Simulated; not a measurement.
# ScSe6Rb2Li, PBEsol: a self-consistent calculation at fixed positions

Program: an electronic-structure code (development build), plane waves with its own PAW datasets. The cell is a known structure type with other elements put in, at an estimated volume. It was generated, and needn't be a real material.

## Input

Lengths are in Å, energies in eV and positions fractional. Keys for the starting density, mixing and convergence are left out.

```yaml
crystal:
  lattice:
    - [0.0, 4.958796, 4.958796]
    - [4.958796, 0.0, 4.958796]
    - [4.958796, 4.958796, 0.0]
  atoms:
    - { symbol: Sc, position: [0.0, 0.0, 0.0] }
    - { symbol: Se, position: [0.78, 0.22, 0.22] }
    - { symbol: Se, position: [0.22, 0.78, 0.22] }
    - { symbol: Se, position: [0.22, 0.78, 0.78] }
    - { symbol: Se, position: [0.78, 0.22, 0.78] }
    - { symbol: Se, position: [0.22, 0.22, 0.78] }
    - { symbol: Se, position: [0.78, 0.78, 0.22] }
    - { symbol: Rb, position: [0.25, 0.25, 0.25] }
    - { symbol: Rb, position: [0.75, 0.75, 0.75] }
    - { symbol: Li, position: [0.5, 0.5, 0.5] }
kpoints:
  mp_grid: { grid: [3, 3, 3], shift: [0.0, 0.0, 0.0] }
magnetization:
  spin_polarized: false
scf:
  occupations: { method: fermi_dirac }
  lower_state_search: "off"
hamiltonian:
  pseudopotentials: { kind: paw }
  xc: pbesol
basis:
  ecutwfc: 420
```

## Result

- Free energy: -41294.3311 eV per cell, -4129.4331 eV per atom (its zero depends on the PAW datasets)
- Energy extrapolated to zero smearing: -41294.1959 eV per cell
- Valence electrons: 128
- k-points at the start of the run: 4
- Spin: not polarised

Electrons near each atom are the smooth valence density's integral over a sphere (radii in Å: Sc 1.40, Se 1.40, Rb 1.40, Li 1.40). The spheres may overlap, only waves up to 11 Å⁻¹ are summed, and the values aren't ionic charges.

| Atom | Electrons |
|---|---|
| Sc 1 | 11.72 |
| Se 2 | 15.11 |
| Se 3 | 15.11 |
| Se 4 | 15.11 |
| Se 5 | 15.11 |
| Se 6 | 15.11 |
| Se 7 | 15.11 |
| Rb 8 | 7.45 |
| Rb 9 | 7.45 |
| Li 10 | 2.60 |

Long-wave Fourier components of the smooth valence density, as its integral over the cell times exp(-iG·r), in electrons:

| h k l | d, Å | Re | Im |
|---|---|---|---|
| 0 0 1 | 5.726 | 22.7 | 0.00 |
| 0 1 0 | 5.726 | 22.7 | 0.00 |
| 1 0 0 | 5.726 | 22.7 | 0.00 |
| 1 1 1 | 5.726 | 22.7 | 0.00 |
| 0 1 1 | 4.959 | 27.5 | 0.00 |
| 1 0 1 | 4.959 | 27.5 | 0.00 |
| 1 1 0 | 4.959 | 27.5 | 0.00 |
| 0 1 -1 | 3.506 | -1.27 | 0.00 |
| 1 0 -1 | 3.506 | -1.27 | 0.00 |
| 1 1 2 | 3.506 | -1.27 | 0.00 |
| 1 2 1 | 3.506 | -1.27 | 0.00 |
| 1 -1 0 | 3.506 | -1.27 | 0.00 |
| 2 1 1 | 3.506 | -1.27 | 0.00 |
| 0 1 2 | 2.990 | 1.19 | 0.00 |

This state isn't known to be the ground state.
